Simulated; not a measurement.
# F6Na2Ni2, r2SCAN +U: a self-consistent calculation at fixed positions

Program: an electronic-structure code (development build), plane waves with its own PAW datasets. The cell is strained, with displaced atoms. It was generated, and needn't be a real material.

## Input

Lengths are in Å, energies in eV and positions fractional. Keys for the starting density, mixing and convergence are left out.

```yaml
crystal:
  lattice:
    - [3.070004, -0.055195, -0.000768]
    - [1.626731, -5.170533, -0.035673]
    - [0.001879, -0.051936, -7.422815]
  atoms:
    - { symbol: F, position: [0.933803, 0.151601, 0.750732] }
    - { symbol: F, position: [0.074447, 0.860052, 0.254038] }
    - { symbol: F, position: [0.63059, 0.738338, 0.955119] }
    - { symbol: F, position: [0.374483, 0.235555, 0.42462] }
    - { symbol: F, position: [0.391456, 0.235214, 0.057506] }
    - { symbol: F, position: [0.605834, 0.766411, 0.575198] }
    - { symbol: Na, position: [0.211814, 0.503264, 0.732975] }
    - { symbol: Na, position: [0.726177, 0.499383, 0.246443] }
    - { symbol: Ni, position: [0.001228, 0.013103, 0.009671] }
    - { symbol: Ni, position: [0.045639, 0.978067, 0.504848] }
kpoints:
  mp_grid: { grid: [6, 4, 3], shift: [0.0, 0.5, 0.5] }
magnetization:
  spin_polarized: true
scf:
  occupations: { method: methfessel_paxton, width: 0.0189 }
hamiltonian:
  pseudopotentials: { kind: paw }
  xc: r2scan
  hubbard:
    projectors: all-electron-ortho-atomic
    sites: [{ species: Ni, l: d, u: 1.97, j: 0.62 }]
basis:
  ecutwfc: 500
```

## Result

- Free energy: -19534.0925 eV per cell, -1953.4092 eV per atom (its zero depends on the PAW datasets)
- Energy extrapolated to zero smearing: -19534.0925 eV per cell
- Valence electrons: 96
- k-points at the start of the run: 36
- Spin: collinear
- Total spin moment of the cell: about 0.0 μB

Electrons near each atom are the smooth valence density's integral over a sphere (radii in Å: F 0.96, Na 1.40, Ni 1.38). The spheres may overlap, only waves up to 11 Å⁻¹ are summed, and the values aren't ionic charges. The spin moments are the program's own, from other spheres that don't overlap.

| Atom | Electrons | Spin moment, μB |
|---|---|---|
| F 1 | 6.76 | 0.00 |
| F 2 | 6.77 | 0.00 |
| F 3 | 6.73 | 0.06 |
| F 4 | 6.74 | -0.06 |
| F 5 | 6.78 | 0.07 |
| F 6 | 6.81 | -0.06 |
| Na 7 | 8.29 | 0.00 |
| Na 8 | 8.28 | 0.00 |
| Ni 9 | 17.58 | 1.72 |
| Ni 10 | 17.73 | -1.68 |

Long-wave Fourier components of the smooth valence density, as the integral over the cell of the density times exp(-iG·r), in electrons:

| h k l | d, Å | Re | Im |
|---|---|---|---|
| 0 0 1 | 7.422 | -0.04 | -1.07 |
| 0 1 0 | 5.140 | 25.3 | 0.69 |
| 0 1 1 | 4.253 | -0.37 | -4.34 |
| 0 1 -1 | 4.199 | -0.40 | -2.17 |
| 0 0 2 | 3.711 | 19.3 | -4.86 |
| 0 1 2 | 3.029 | 35.8 | 0.32 |
| 0 1 -2 | 2.989 | 31.3 | 2.54 |
| 1 1 0 | 2.970 | 20.1 | -4.44 |
| 1 0 0 | 2.912 | 20.2 | -3.94 |
| 1 1 1 | 2.761 | -2.03 | -2.52 |
| 1 1 -1 | 2.753 | 2.27 | 2.65 |
| 1 0 -1 | 2.714 | -2.82 | 2.99 |
| 1 0 1 | 2.707 | 2.69 | 7.85 |
| 0 2 0 | 2.570 | 14.2 | -0.21 |

This state isn't known to be the ground state.
